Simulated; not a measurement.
# As2Se4Be2, PBEsol: a self-consistent calculation at fixed positions

Program: an electronic-structure code (development build), plane waves with its own PAW datasets. The cell is a known structure type with other elements put in, at an estimated volume, with no exact symmetry. It was generated, and needn't be a real material.

## Input

Lengths are in Å, energies in eV and positions fractional. Keys for the starting density, mixing and convergence are left out.

```yaml
crystal:
  lattice:
    - [-0.00311392, 5.40020891, -0.02061594]
    - [5.94414242, -2.70355581, 0.01416618]
    - [2.1057351, 0.0177746, -4.97216241]
  atoms:
    - { symbol: As, position: [0.561314, 0.563724, 0.667477] }
    - { symbol: As, position: [0.008377, 0.564564, 0.169014] }
    - { symbol: Se, position: [0.532211, 0.489841, 0.268983] }
    - { symbol: Se, position: [0.965705, 0.496011, 0.756114] }
    - { symbol: Se, position: [0.752725, 0.978252, 0.505474] }
    - { symbol: Se, position: [0.227915, 0.980035, 0.008028] }
    - { symbol: Be, position: [0.744794, 0.004302, 0.002291] }
    - { symbol: Be, position: [0.265319, 0.004405, 0.494089] }
kpoints:
  mp_grid: { grid: [4, 4, 4], shift: [0.0, 0.5, 0.0] }
magnetization:
  spin_polarized: false
scf:
  occupations: { method: methfessel_paxton, width: 0.0271 }
  lower_state_search: "off"
hamiltonian:
  pseudopotentials: { kind: paw }
  xc: pbesol
basis:
  ecutwfc: 420
```

## Result

- Free energy: -31501.9458 eV per cell, -3937.7432 eV per atom (its zero depends on the PAW datasets)
- Energy extrapolated to zero smearing: -31501.9457 eV per cell
- Valence electrons: 98
- k-points at the start of the run: 32
- Spin: not polarised

Electrons near each atom are the smooth valence density's integral over a sphere (radii in Å: As 1.40, Se 1.40, Be 1.31). The spheres may overlap, only waves up to 11 Å⁻¹ are summed, and the values aren't ionic charges.

| Atom | Electrons |
|---|---|
| As 1 | 14.22 |
| As 2 | 14.19 |
| Se 3 | 15.09 |
| Se 4 | 15.07 |
| Se 5 | 15.06 |
| Se 6 | 15.06 |
| Be 7 | 1.27 |
| Be 8 | 1.28 |

Long-wave Fourier components of the smooth valence density, as its integral over the cell times exp(-iG·r), in electrons:

| h k l | d, Å | Re | Im |
|---|---|---|---|
| 0 1 0 | 5.474 | -21.5 | 12.5 |
| 0 0 1 | 4.973 | -1.22 | -0.25 |
| 1 -1 0 | 4.851 | 2.63 | -10.4 |
| 1 0 0 | 4.835 | 2.86 | 9.71 |
| 0 1 1 | 4.704 | 0.79 | -0.42 |
| 1 0 1 | 3.826 | 8.72 | -20.8 |
| 1 -1 -1 | 3.802 | -8.86 | -20.0 |
| 1 -1 1 | 3.216 | -18.2 | -27.3 |
| 1 0 -1 | 3.193 | 17.9 | -28.2 |
| 0 1 -1 | 3.125 | 1.33 | 0.20 |
| 1 1 1 | 3.061 | 4.90 | -22.3 |
| 1 -2 -1 | 3.056 | -5.03 | -22.3 |
| 1 -2 0 | 3.029 | 0.41 | 7.77 |
| 1 1 0 | 3.018 | -0.21 | -6.42 |

This state isn't known to be the ground state.
